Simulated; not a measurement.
# BaO3Ti, r2SCAN: a self-consistent calculation at fixed positions

Program: an electronic-structure code (development build), plane waves with its own PAW datasets. The cell matches entry 4124842 of the Crystallography Open Database, at 1.029 times its volume per atom.

## Input

Lengths are in Å, energies in eV and positions fractional. Keys for the starting density, mixing and convergence are left out.

```yaml
crystal:
  lattice:
    - [4.07203111, 0.0, 0.0]
    - [0.0, 4.07203111, 0.0]
    - [0.0, 0.0, 4.07203111]
  atoms:
    - { symbol: Ba, position: [0.0, 0.0, 0.0] }
    - { symbol: O, position: [0.5, 0.5, 0.0] }
    - { symbol: O, position: [0.0, 0.5, 0.5] }
    - { symbol: O, position: [0.5, 0.0, 0.5] }
    - { symbol: Ti, position: [0.5, 0.5, 0.5] }
kpoints:
  mp_grid: { grid: [5, 5, 5], shift: [0.0, 0.0, 0.0] }
magnetization:
  spin_polarized: false
scf:
  occupations: { method: fermi_dirac }
  lower_state_search: "off"
hamiltonian:
  pseudopotentials: { kind: paw }
  xc: r2scan
basis:
  ecutwfc: 500
```

## Result

- Free energy: -10183.6756 eV per cell, -2036.7351 eV per atom (its zero depends on the PAW datasets)
- Energy extrapolated to zero smearing: -10183.6756 eV per cell
- Valence electrons: 40
- k-points at the start of the run: 10
- Spin: not polarised

Electrons near each atom are the smooth valence density's integral over a sphere (radii in Å: Ba 1.40, O 0.95, Ti 1.40). The spheres may overlap, only waves up to 11 Å⁻¹ are summed, and the values aren't ionic charges.

| Atom | Electrons |
|---|---|
| Ba 1 | 7.40 |
| O 2 | 5.71 |
| O 3 | 5.71 |
| O 4 | 5.71 |
| Ti 5 | 11.36 |

Long-wave Fourier components of the smooth valence density, as its integral over the cell times exp(-iG·r), in electrons:

| h k l | d, Å | Re | Im |
|---|---|---|---|
| 0 0 1 | 4.072 | -8.52 | 0.00 |
| 0 1 0 | 4.072 | -8.52 | 0.00 |
| 1 0 0 | 4.072 | -8.52 | 0.00 |
| 0 1 1 | 2.879 | 5.60 | 0.00 |
| 0 1 -1 | 2.879 | 5.60 | 0.00 |
| 1 0 1 | 2.879 | 5.60 | 0.00 |
| 1 0 -1 | 2.879 | 5.60 | 0.00 |
| 1 1 0 | 2.879 | 5.60 | 0.00 |
| 1 -1 0 | 2.879 | 5.60 | 0.00 |
| 1 1 1 | 2.351 | 7.31 | 0.00 |
| 1 1 -1 | 2.351 | 7.31 | 0.00 |
| 1 -1 1 | 2.351 | 7.31 | 0.00 |
| 1 -1 -1 | 2.351 | 7.31 | 0.00 |
| 0 0 2 | 2.036 | 15.2 | 0.00 |

This state isn't known to be the ground state.
